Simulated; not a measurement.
# Cd12Al4, a composed functional: a self-consistent calculation at fixed positions

Program: an electronic-structure code (development build), plane waves with its own PAW datasets. The cell is a known structure type with other elements put in, at an estimated volume. It was generated, and needn't be a real material.

## Input

Lengths are in Å, energies in eV and positions fractional. Keys for the starting density, mixing and convergence are left out.

```yaml
crystal:
  lattice:
    - [8.165965, 0.0, 0.0]
    - [0.0, 5.167265, 0.0]
    - [-3.139865, 0.0, 9.634885]
  atoms:
    - { symbol: Cd, position: [0.32736, 0.74946, 0.95383] }
    - { symbol: Cd, position: [0.67264, 0.24946, 0.54617] }
    - { symbol: Cd, position: [0.67264, 0.25054, 0.04617] }
    - { symbol: Cd, position: [0.32736, 0.75054, 0.45383] }
    - { symbol: Cd, position: [0.00076, 0.23115, 0.88335] }
    - { symbol: Cd, position: [0.99924, 0.73115, 0.61665] }
    - { symbol: Cd, position: [0.99924, 0.76885, 0.11665] }
    - { symbol: Cd, position: [0.00076, 0.26885, 0.38335] }
    - { symbol: Al, position: [0.1947, 0.9981, 0.0485] }
    - { symbol: Al, position: [0.8053, 0.4981, 0.4515] }
    - { symbol: Al, position: [0.8053, 0.0019, 0.9515] }
    - { symbol: Al, position: [0.1947, 0.5019, 0.5485] }
    - { symbol: Cd, position: [0.32952, 0.24475, 0.2094] }
    - { symbol: Cd, position: [0.67048, 0.74475, 0.2906] }
    - { symbol: Cd, position: [0.67048, 0.75525, 0.7906] }
    - { symbol: Cd, position: [0.32952, 0.25525, 0.7094] }
kpoints:
  mp_grid: { grid: [3, 4, 2], shift: [0.0, 0.0, 0.0] }
magnetization:
  spin_polarized: false
scf:
  occupations: { method: fermi_dirac }
  lower_state_search: "off"
hamiltonian:
  pseudopotentials: { kind: paw }
  xc: { exchange: { rpbe: 0.66, rpw86: 0.34 }, correlation: pbesol }
basis:
  ecutwfc: 420
```

## Result

- Free energy: -101578.9846 eV per cell, -6348.6865 eV per atom (its zero depends on the PAW datasets)
- Energy extrapolated to zero smearing: -101578.8735 eV per cell
- Valence electrons: 252
- k-points at the start of the run: 12
- Spin: not polarised

Electrons near each atom are the smooth valence density's integral over a sphere (radii in Å: Cd 1.40, Al 1.40). The spheres may overlap, only waves up to 11 Å⁻¹ are summed, and the values aren't ionic charges.

| Atom | Electrons |
|---|---|
| Cd 1 | 18.86 |
| Cd 2 | 18.86 |
| Cd 3 | 18.86 |
| Cd 4 | 18.86 |
| Cd 5 | 18.98 |
| Cd 6 | 18.98 |
| Cd 7 | 18.98 |
| Cd 8 | 18.98 |
| Al 9 | 3.47 |
| Al 10 | 3.47 |
| Al 11 | 3.47 |
| Al 12 | 3.47 |
| Cd 13 | 18.85 |
| Cd 14 | 18.85 |
| Cd 15 | 18.85 |
| Cd 16 | 18.85 |

Long-wave Fourier components of the smooth valence density, as its integral over the cell times exp(-iG·r), in electrons:

| h k l | d, Å | Re | Im |
|---|---|---|---|
| 1 0 0 | 7.764 | 7.27 | 0.00 |
| 0 0 2 | 4.817 | 10.2 | 0.00 |
| 1 0 -2 | 4.816 | 10.3 | 0.00 |
| 0 1 1 | 4.554 | 12.1 | 0.00 |
| 0 1 -1 | 4.554 | 12.1 | 0.00 |
| 1 1 0 | 4.302 | 0.20 | 0.00 |
| 1 -1 0 | 4.302 | -0.20 | 0.00 |
| 1 1 -1 | 4.206 | 10.6 | 0.00 |
| 1 -1 -1 | 4.206 | 10.6 | 0.00 |
| 2 0 0 | 3.882 | -10.3 | 0.00 |
| 1 1 1 | 3.699 | 3.60 | 0.00 |
| 1 -1 1 | 3.699 | 3.60 | 0.00 |
| 1 0 2 | 3.622 | 10.4 | 0.00 |
| 2 0 -2 | 3.620 | 7.10 | 0.00 |

This state isn't known to be the ground state.
